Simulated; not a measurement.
# Ga12Y2, r2SCAN: a self-consistent calculation at fixed positions

Program: an electronic-structure code (development build), plane waves with its own PAW datasets. The cell matches entry 1523759 of the Crystallography Open Database, at 1.044 times its volume per atom.

## Input

Lengths are in Å, energies in eV and positions fractional. Keys for the starting density, mixing and convergence are left out.

```yaml
crystal:
  lattice:
    - [6.03312248, 0.0, 0.0]
    - [0.0, 6.03312248, 0.0]
    - [0.0, 0.0, 7.65832212]
  atoms:
    - { symbol: Ga, position: [0.0, 0.0, 0.161] }
    - { symbol: Ga, position: [0.0, 0.0, 0.839] }
    - { symbol: Ga, position: [0.5, 0.5, 0.839] }
    - { symbol: Ga, position: [0.5, 0.5, 0.161] }
    - { symbol: Ga, position: [0.6859, 0.1859, 0.348] }
    - { symbol: Ga, position: [0.8141, 0.6859, 0.348] }
    - { symbol: Ga, position: [0.3141, 0.8141, 0.348] }
    - { symbol: Ga, position: [0.1859, 0.3141, 0.348] }
    - { symbol: Ga, position: [0.6859, 0.8141, 0.652] }
    - { symbol: Ga, position: [0.8141, 0.3141, 0.652] }
    - { symbol: Ga, position: [0.3141, 0.1859, 0.652] }
    - { symbol: Ga, position: [0.1859, 0.6859, 0.652] }
    - { symbol: "Y", position: [0.0, 0.5, 0.0] }
    - { symbol: "Y", position: [0.5, 0.0, 0.0] }
kpoints:
  mp_grid: { grid: [3, 3, 3], shift: [0.0, 0.0, 0.0] }
magnetization:
  spin_polarized: false
scf:
  occupations: { method: fermi_dirac }
  lower_state_search: "off"
hamiltonian:
  pseudopotentials: { kind: paw }
  xc: r2scan
basis:
  ecutwfc: 500
```

## Result

- Free energy: -53207.5037 eV per cell, -3800.5360 eV per atom (its zero depends on the PAW datasets)
- Energy extrapolated to zero smearing: -53207.4658 eV per cell
- Valence electrons: 178
- k-points at the start of the run: 6
- Spin: not polarised

Electrons near each atom are the smooth valence density's integral over a sphere (radii in Å: Ga 1.40, Y 1.40). The spheres may overlap, only waves up to 11 Å⁻¹ are summed, and the values aren't ionic charges.

| Atom | Electrons |
|---|---|
| Ga 1 | 12.27 |
| Ga 2 | 12.27 |
| Ga 3 | 12.27 |
| Ga 4 | 12.27 |
| Ga 5 | 12.02 |
| Ga 6 | 12.02 |
| Ga 7 | 12.02 |
| Ga 8 | 12.02 |
| Ga 9 | 12.02 |
| Ga 10 | 12.02 |
| Ga 11 | 12.02 |
| Ga 12 | 12.02 |
| Y 13 | 8.82 |
| Y 14 | 8.82 |

Long-wave Fourier components of the smooth valence density, as its integral over the cell times exp(-iG·r), in electrons:

| h k l | d, Å | Re | Im |
|---|---|---|---|
| 0 0 1 | 7.658 | -11.3 | 0.00 |
| 1 1 0 | 4.266 | 15.2 | 0.00 |
| 1 -1 0 | 4.266 | 15.2 | 0.00 |
| 0 0 2 | 3.829 | -32.0 | 0.00 |
| 1 1 1 | 3.727 | 15.7 | 0.00 |
| 1 1 -1 | 3.727 | 15.7 | 0.00 |
| 1 -1 1 | 3.727 | 15.7 | 0.00 |
| 1 -1 -1 | 3.727 | 15.7 | 0.00 |
| 0 2 0 | 3.017 | -3.54 | 0.00 |
| 2 0 0 | 3.017 | -3.54 | 0.00 |
| 1 1 2 | 2.850 | -21.4 | 0.00 |
| 1 1 -2 | 2.850 | -21.4 | 0.00 |
| 1 -1 2 | 2.850 | -21.4 | 0.00 |
| 1 -1 -2 | 2.850 | -21.4 | 0.00 |

This state isn't known to be the ground state.
